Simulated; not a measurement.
# Fe2Cl4, a composed functional: a self-consistent calculation at fixed positions

Program: an electronic-structure code (development build), plane waves with its own PAW datasets. The cell is a known structure type with other elements put in, at an estimated volume. It was generated, and needn't be a real material.

## Input

Lengths are in Å, energies in eV and positions fractional. Keys for the starting density, mixing and convergence are left out.

```yaml
crystal:
  lattice:
    - [3.670078, 0.0, 0.0]
    - [-1.835039, 3.178381, 0.0]
    - [0.0, -4.237836, 11.596352]
  atoms:
    - { symbol: Fe, position: [0.0, 0.0, 0.0], spin: 4.0 }
    - { symbol: Fe, position: [0.0, 0.0, 0.5], spin: -4.0 }
    - { symbol: Cl, position: [0.25, 0.5, 0.375], spin: 0.0 }
    - { symbol: Cl, position: [0.25, 0.5, 0.875], spin: 0.0 }
    - { symbol: Cl, position: [0.75, 0.5, 0.125], spin: 0.0 }
    - { symbol: Cl, position: [0.75, 0.5, 0.625], spin: 0.0 }
kpoints:
  mp_grid: { grid: [6, 6, 2], shift: [0.0, 0.0, 0.0] }
magnetization:
  spin_polarized: true
scf:
  occupations: { method: fermi_dirac }
hamiltonian:
  pseudopotentials: { kind: paw }
  xc: { exchange: { rpw86: 0.26, b88: 0.74 }, correlation: pbe }
basis:
  ecutwfc: 420
```

## Result

- Free energy: -13334.1925 eV per cell, -2222.3654 eV per atom (its zero depends on the PAW datasets)
- Energy extrapolated to zero smearing: -13334.0952 eV per cell
- Valence electrons: 60
- k-points at the start of the run: 26
- Spin: collinear
- Total spin moment of the cell: about 0.0 μB

Electrons near each atom are the smooth valence density's integral over a sphere (radii in Å: Fe 1.40, Cl 1.28). The spheres may overlap, only waves up to 11 Å⁻¹ are summed, and the values aren't ionic charges. The spin moments are the program's own, from other spheres that don't overlap.

| Atom | Electrons | Spin moment, μB |
|---|---|---|
| Fe 1 | 14.91 | 3.54 |
| Fe 2 | 14.91 | -3.54 |
| Cl 3 | 6.20 | -0.14 |
| Cl 4 | 6.20 | 0.14 |
| Cl 5 | 6.20 | 0.14 |
| Cl 6 | 6.20 | -0.14 |

Long-wave Fourier components of the smooth valence density, as its integral over the cell times exp(-iG·r), in electrons:

| h k l | d, Å | Re | Im |
|---|---|---|---|
| 0 0 2 | 5.798 | 28.4 | 0.00 |
| 1 0 0 | 3.127 | 23.0 | 0.00 |
| 0 1 -2 | 3.127 | 23.0 | 0.00 |
| 1 -1 0 | 3.127 | 23.0 | 0.00 |
| 0 1 0 | 2.985 | 8.60 | 0.00 |
| 1 0 -2 | 2.985 | 8.60 | 0.00 |
| 1 -1 2 | 2.985 | 8.60 | 0.00 |
| 0 0 4 | 2.899 | 8.92 | 0.00 |
| 1 0 2 | 2.566 | 31.3 | 0.00 |
| 1 -1 -2 | 2.566 | 31.3 | 0.00 |
| 0 1 -4 | 2.566 | 31.3 | 0.00 |
| 0 1 2 | 2.346 | 19.2 | 0.00 |
| 1 0 -4 | 2.346 | 19.2 | 0.00 |
| 1 -1 4 | 2.346 | 19.2 | 0.00 |

This state isn't known to be the ground state.
